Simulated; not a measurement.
# AgPr, a composed functional: a self-consistent calculation at fixed positions

Program: an electronic-structure code (development build), plane waves with its own PAW datasets. The cell is a known structure type with other elements put in, at an estimated volume. It was generated, and needn't be a real material.

## Input

Lengths are in Å, energies in eV and positions fractional. Keys for the starting density, mixing and convergence are left out.

```yaml
crystal:
  lattice:
    - [3.74477, 0.0, 0.0]
    - [0.0, 3.74477, 0.0]
    - [0.0, 0.0, 3.74477]
  atoms:
    - { symbol: Ag, position: [0.0, 0.0, 0.0] }
    - { symbol: Pr, position: [0.5, 0.5, 0.5], spin: 2.0 }
kpoints:
  mp_grid: { grid: [3, 3, 3], shift: [0, 0, 0] }
magnetization:
  spin_polarized: true
scf:
  occupations: { method: fermi_dirac }
hamiltonian:
  pseudopotentials: { kind: paw }
  xc:
    exchange: hjs_pbesol
    correlation: pbesol
    exx: { coeff: 0.156, omega: 0.158 }
basis:
  ecutwfc: 420
```

## Result

The hybrid ran on the mesh above. Its free energy and density were then corrected to a 5×5×5 mesh, by adding the change that a PBEsol run showed between the two meshes.

- Free energy: -14394.9801 eV per cell, -7197.4900 eV per atom (its zero depends on the PAW datasets)
- Valence electrons: 32
- Spin: collinear
- Total spin moment of the cell: about 2.8 μB

Electrons near each atom are the smooth valence density's integral over a sphere (radii in Å: Ag 1.40, Pr 1.40). The spheres may overlap, only waves up to 11 Å⁻¹ are summed, and the values aren't ionic charges. The spin moments are the program's own, from other spheres that don't overlap.

| Atom | Electrons | Spin moment, μB |
|---|---|---|
| Ag 1 | 18.10 | 0.15 |
| Pr 2 | 10.37 | 2.36 |

Long-wave Fourier components of the smooth valence density, as its integral over the cell times exp(-iG·r), in electrons:

| h k l | d, Å | Re | Im |
|---|---|---|---|
| 0 0 1 | 3.745 | 7.25 | 0.00 |
| 0 1 0 | 3.745 | 7.26 | 0.00 |
| 1 0 0 | 3.745 | 7.26 | 0.00 |
| 0 1 1 | 2.648 | 16.0 | 0.00 |
| 0 1 -1 | 2.648 | 16.0 | 0.00 |
| 1 0 1 | 2.648 | 16.0 | 0.00 |
| 1 0 -1 | 2.648 | 16.0 | 0.00 |
| 1 1 0 | 2.648 | 16.0 | 0.00 |
| 1 -1 0 | 2.648 | 16.0 | 0.00 |
| 1 1 1 | 2.162 | 6.10 | 0.00 |
| 1 1 -1 | 2.162 | 6.10 | 0.00 |
| 1 -1 1 | 2.162 | 6.10 | 0.00 |
| 1 -1 -1 | 2.162 | 6.10 | 0.00 |
| 0 0 2 | 1.872 | 9.52 | 0.00 |

This state isn't known to be the ground state. An open f shell has many self-consistent states, and a run often ends in a higher one.
